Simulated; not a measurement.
# VO3La, PBE +U: a self-consistent calculation at fixed positions

Program: an electronic-structure code (development build), plane waves with its own PAW datasets. The cell is a known structure type with other elements put in, at an estimated volume. It was generated, and needn't be a real material.

## Input

Lengths are in Å, energies in eV and positions fractional. Keys for the starting density, mixing and convergence are left out.

```yaml
crystal:
  lattice:
    - [4.106789, 0.0, 0.0]
    - [0.0, 4.106789, 0.0]
    - [0.0, 0.0, 4.106789]
  atoms:
    - { symbol: V, position: [0.0, 0.0, 0.0], spin: 2.0 }
    - { symbol: O, position: [0.5, 0.0, 0.0] }
    - { symbol: O, position: [0.0, 0.5, 0.0] }
    - { symbol: O, position: [0.0, 0.0, 0.5] }
    - { symbol: La, position: [0.5, 0.5, 0.5] }
kpoints:
  mp_grid: { grid: [5, 5, 5], shift: [0.5, 0.5, 0.5] }
magnetization:
  spin_polarized: true
scf:
  occupations: { method: fermi_dirac, width: 0.0712 }
hamiltonian:
  pseudopotentials: { kind: paw }
  xc: pbe
  hubbard:
    projectors: all-electron-ortho-atomic
    sites: [{ species: V, l: d, u_eff: 4.87 }]
basis:
  ecutwfc: 420
```

## Result

- Free energy: -10868.0479 eV per cell, -2173.6096 eV per atom (its zero depends on the PAW datasets)
- Energy extrapolated to zero smearing: -10868.0479 eV per cell
- Valence electrons: 42
- k-points at the start of the run: 63 (the crystal's symmetry wasn't imposed)
- Spin: collinear
- Total spin moment of the cell: about 2.0 μB

Electrons near each atom are the smooth valence density's integral over a sphere (radii in Å: V 1.40, O 0.95, La 1.40). The spheres may overlap, only waves up to 11 Å⁻¹ are summed, and the values aren't ionic charges. The spin moments are the program's own, from other spheres that don't overlap.

| Atom | Electrons | Spin moment, μB |
|---|---|---|
| V 1 | 12.48 | 1.57 |
| O 2 | 5.66 | 0.00 |
| O 3 | 5.66 | 0.00 |
| O 4 | 5.66 | 0.00 |
| La 5 | 7.98 | 0.02 |

Eigenvalues of the Hubbard occupation matrices (spin up; spin down):

- V 1 3d: 0.11 0.23 0.23 0.99 0.99; 0.07 0.07 0.08 0.20 0.20

Long-wave Fourier components of the smooth valence density, as the integral over the cell of the density times exp(-iG·r), in electrons:

| h k l | d, Å | Re | Im |
|---|---|---|---|
| 0 0 1 | 4.107 | 9.07 | 0.00 |
| 0 1 0 | 4.107 | 9.07 | 0.00 |
| 1 0 0 | 4.107 | 9.07 | 0.00 |
| 0 1 1 | 2.904 | 7.37 | 0.00 |
| 0 1 -1 | 2.904 | 7.28 | 0.00 |
| 1 0 1 | 2.904 | 7.28 | 0.00 |
| 1 0 -1 | 2.904 | 7.37 | 0.00 |
| 1 1 0 | 2.904 | 7.28 | 0.00 |
| 1 -1 0 | 2.904 | 7.37 | 0.00 |
| 1 1 1 | 2.371 | -6.85 | 0.00 |
| 1 1 -1 | 2.371 | -6.85 | 0.00 |
| 1 -1 1 | 2.371 | -6.85 | 0.00 |
| 1 -1 -1 | 2.371 | -6.77 | 0.00 |
| 0 0 2 | 2.053 | 16.8 | 0.00 |

This state isn't known to be the ground state.
